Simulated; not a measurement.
# H2Eu, LC-ωPBE: a self-consistent calculation at fixed positions

Program: an electronic-structure code (development build), plane waves with its own PAW datasets. The cell is a known structure type with other elements put in, at an estimated volume. It was generated, and needn't be a real material.

## Input

Lengths are in Å, energies in eV and positions fractional. Keys for the starting density, mixing and convergence are left out.

```yaml
crystal:
  lattice:
    - [1.806351, 3.128687, 0.0]
    - [-1.806351, 3.128687, 0.0]
    - [0.0, 0.0, 3.996083]
  atoms:
    - { symbol: H, position: [0.3333, 0.3334, 0.5] }
    - { symbol: H, position: [0.6666, 0.6667, 0.5] }
    - { symbol: Eu, position: [0.0, 0.0, 0.0] }
kpoints:
  mp_grid: { grid: [4, 4, 3], shift: [0, 0, 0] }
magnetization:
  spin_polarized: false
scf:
  occupations: { method: fermi_dirac }
hamiltonian:
  pseudopotentials: { kind: paw }
  xc: lc_wpbe
basis:
  ecutwfc: 420
```

## Result

The hybrid ran on the mesh above. Its free energy and density were then corrected to a 6×6×5 mesh, by adding the change that a PBE run showed between the two meshes.

- Free energy: -8783.4525 eV per cell, -2927.8175 eV per atom (its zero depends on the PAW datasets)
- Valence electrons: 19
- Spin: not polarised

Electrons near each atom are the smooth valence density's integral over a sphere (radii in Å: H 0.66, Eu 1.40). The spheres may overlap, only waves up to 11 Å⁻¹ are summed, and the values aren't ionic charges.

| Atom | Electrons |
|---|---|
| H 1 | 0.55 |
| H 2 | 0.55 |
| Eu 3 | 14.48 |

Long-wave Fourier components of the smooth valence density, as its integral over the cell times exp(-iG·r), in electrons:

| h k l | d, Å | Re | Im |
|---|---|---|---|
| 0 0 1 | 3.996 | 10.1 | 0.00 |
| 0 1 0 | 3.129 | 8.97 | 0.00 |
| 1 0 0 | 3.129 | 8.97 | 0.00 |
| 1 1 0 | 3.129 | 8.97 | 0.00 |
| 0 1 1 | 2.463 | 8.41 | 0.00 |
| 0 1 -1 | 2.463 | 8.41 | 0.00 |
| 1 0 1 | 2.463 | 8.41 | 0.00 |
| 1 0 -1 | 2.463 | 8.43 | 0.00 |
| 1 1 1 | 2.463 | 8.41 | 0.00 |
| 1 1 -1 | 2.463 | 8.43 | 0.00 |
| 0 0 2 | 1.998 | 6.75 | 0.00 |
| 1 -1 0 | 1.806 | 5.60 | 0.00 |
| 1 2 0 | 1.806 | 5.60 | 0.00 |
| 2 1 0 | 1.806 | 5.60 | 0.00 |

A later search on this cell and these settings reached a state 41 meV per atom lower, so the state above isn't the ground state.
